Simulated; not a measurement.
# Rb2NaClO6, r2SCAN: a self-consistent calculation at fixed positions

Program: an electronic-structure code (development build), plane waves with its own PAW datasets. The cell is a known structure type with other elements put in, at an estimated volume. It was generated, and needn't be a real material.

## Input

Lengths are in Å, energies in eV and positions fractional. Keys for the starting density, mixing and convergence are left out.

```yaml
crystal:
  lattice:
    - [0.0, 4.220031, 4.220031]
    - [4.220031, 0.0, 4.220031]
    - [4.220031, 4.220031, 0.0]
  atoms:
    - { symbol: Rb, position: [0.25, 0.25, 0.25] }
    - { symbol: Rb, position: [0.75, 0.75, 0.75] }
    - { symbol: Na, position: [0.5, 0.5, 0.5] }
    - { symbol: Cl, position: [0.0, 0.0, 0.0] }
    - { symbol: O, position: [0.77, 0.23, 0.23] }
    - { symbol: O, position: [0.23, 0.77, 0.23] }
    - { symbol: O, position: [0.23, 0.77, 0.77] }
    - { symbol: O, position: [0.77, 0.23, 0.77] }
    - { symbol: O, position: [0.23, 0.23, 0.77] }
    - { symbol: O, position: [0.77, 0.77, 0.23] }
kpoints:
  mp_grid: { grid: [4, 4, 4], shift: [0.0, 0.0, 0.0] }
magnetization:
  spin_polarized: false
scf:
  occupations: { method: fermi_dirac, width: 0.0282 }
  lower_state_search: "off"
hamiltonian:
  pseudopotentials: { kind: paw }
  xc: r2scan
basis:
  ecutwfc: 500
```

## Result

- Free energy: -12524.6357 eV per cell, -1252.4636 eV per atom (its zero depends on the PAW datasets)
- Energy extrapolated to zero smearing: -12524.6187 eV per cell
- Valence electrons: 70
- k-points at the start of the run: 8
- Spin: not polarised

Electrons near each atom are the smooth valence density's integral over a sphere (radii in Å: Rb 1.40, Na 1.40, Cl 1.28, O 0.95). The spheres may overlap, only waves up to 11 Å⁻¹ are summed, and the values aren't ionic charges.

| Atom | Electrons |
|---|---|
| Rb 1 | 7.50 |
| Rb 2 | 7.50 |
| Na 3 | 8.47 |
| Cl 4 | 6.41 |
| O 5 | 5.41 |
| O 6 | 5.41 |
| O 7 | 5.41 |
| O 8 | 5.41 |
| O 9 | 5.41 |
| O 10 | 5.41 |

Long-wave Fourier components of the smooth valence density, as its integral over the cell times exp(-iG·r), in electrons:

| h k l | d, Å | Re | Im |
|---|---|---|---|
| 0 0 1 | 4.873 | 1.28 | 0.00 |
| 0 1 0 | 4.873 | 1.28 | 0.00 |
| 1 0 0 | 4.873 | 1.28 | 0.00 |
| 1 1 1 | 4.873 | 1.28 | 0.00 |
| 0 1 1 | 4.220 | 10.7 | 0.00 |
| 1 0 1 | 4.220 | 10.7 | 0.00 |
| 1 1 0 | 4.220 | 10.7 | 0.00 |
| 0 1 -1 | 2.984 | 9.61 | 0.00 |
| 1 0 -1 | 2.984 | 9.61 | 0.00 |
| 1 1 2 | 2.984 | 9.61 | 0.00 |
| 1 -1 0 | 2.984 | 9.61 | 0.00 |
| 1 2 1 | 2.984 | 9.61 | 0.00 |
| 2 1 1 | 2.984 | 9.61 | 0.00 |
| 0 1 2 | 2.545 | -4.81 | 0.00 |

This state isn't known to be the ground state.
